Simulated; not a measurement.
# S8Cu4Sc4Se, PBE: a self-consistent calculation at fixed positions

Program: an electronic-structure code (development build), plane waves with its own PAW datasets. The cell is a crystal's, with a point defect. It was generated, and needn't be a real material.

## Input

Lengths are in Å, energies in eV and positions fractional. Keys for the starting density, mixing and convergence are left out.

```yaml
crystal:
  lattice:
    - [5.824682, 3.413468, 0.014405]
    - [-3.955629, 6.952523, 0.092002]
    - [1.897629, 3.516729, 6.527079]
  atoms:
    - { symbol: S, position: [0.282245, 0.302705, 0.773077] }
    - { symbol: S, position: [0.28771, 0.788235, 0.780573] }
    - { symbol: S, position: [0.767803, 0.068064, 0.771535] }
    - { symbol: S, position: [0.754979, 0.553769, 0.768454] }
    - { symbol: S, position: [0.162276, 0.399818, 0.306794] }
    - { symbol: S, position: [0.19783, 0.933846, 0.256606] }
    - { symbol: S, position: [0.758942, 0.204045, 0.218305] }
    - { symbol: S, position: [0.689446, 0.673532, 0.255222] }
    - { symbol: Cu, position: [0.430873, 0.892038, 0.389777] }
    - { symbol: Cu, position: [0.480991, 0.388312, 0.396279] }
    - { symbol: Cu, position: [0.980442, 0.166833, 0.36952] }
    - { symbol: Cu, position: [0.983937, 0.65118, 0.396259] }
    - { symbol: Sc, position: [0.011536, 0.001561, 0.989004] }
    - { symbol: Sc, position: [0.990887, 0.514101, 0.002185] }
    - { symbol: Sc, position: [0.50925, 0.769402, 0.988701] }
    - { symbol: Sc, position: [0.535711, 0.246857, 0.977356] }
    - { symbol: Se, position: [0.075368, 0.418231, 0.591456] }
kpoints:
  mp_grid: { grid: [3, 3, 3], shift: [0.5, 0.0, 0.5] }
magnetization:
  spin_polarized: false
scf:
  occupations: { method: fermi_dirac, width: 0.0968 }
  lower_state_search: "off"
hamiltonian:
  pseudopotentials: { kind: paw }
  xc: pbe
basis:
  ecutwfc: 420
```

## Result

- Free energy: -47742.1788 eV per cell, -2808.3635 eV per atom (its zero depends on the PAW datasets)
- Energy extrapolated to zero smearing: -47742.0439 eV per cell
- Valence electrons: 184
- k-points at the start of the run: 14
- Spin: not polarised

Electrons near each atom are the smooth valence density's integral over a sphere (radii in Å: S 1.32, Cu 1.40, Sc 1.40, Se 1.40). The spheres may overlap, only waves up to 11 Å⁻¹ are summed, and the values aren't ionic charges.

| Atom | Electrons |
|---|---|
| S 1 | 5.39 |
| S 2 | 5.32 |
| S 3 | 5.37 |
| S 4 | 5.41 |
| S 5 | 5.85 |
| S 6 | 5.45 |
| S 7 | 5.42 |
| S 8 | 5.34 |
| Cu 9 | 18.35 |
| Cu 10 | 18.46 |
| Cu 11 | 18.85 |
| Cu 12 | 18.60 |
| Sc 13 | 9.34 |
| Sc 14 | 9.41 |
| Sc 15 | 9.38 |
| Sc 16 | 9.45 |
| Se 17 | 15.60 |

Long-wave Fourier components of the smooth valence density, as its integral over the cell times exp(-iG·r), in electrons:

| h k l | d, Å | Re | Im |
|---|---|---|---|
| 0 1 0 | 7.594 | -13.7 | -9.52 |
| 0 0 1 | 6.495 | -26.9 | -35.0 |
| 1 0 1 | 6.000 | -10.6 | 13.5 |
| 1 0 0 | 5.980 | 15.5 | -8.75 |
| 0 1 1 | 5.944 | 17.1 | -1.04 |
| 1 1 1 | 5.108 | 3.95 | -8.53 |
| 1 -1 0 | 5.041 | -14.2 | 7.10 |
| 1 1 0 | 4.418 | -8.70 | -8.31 |
| 1 -1 1 | 4.389 | 0.17 | -7.87 |
| 0 1 -1 | 4.312 | 12.8 | 12.0 |
| 0 2 1 | 3.846 | -5.25 | -5.21 |
| 0 2 0 | 3.797 | -3.09 | 12.9 |
| 1 1 2 | 3.706 | -5.72 | 19.8 |
| 1 -1 -1 | 3.671 | 11.1 | -4.06 |

This state isn't known to be the ground state.
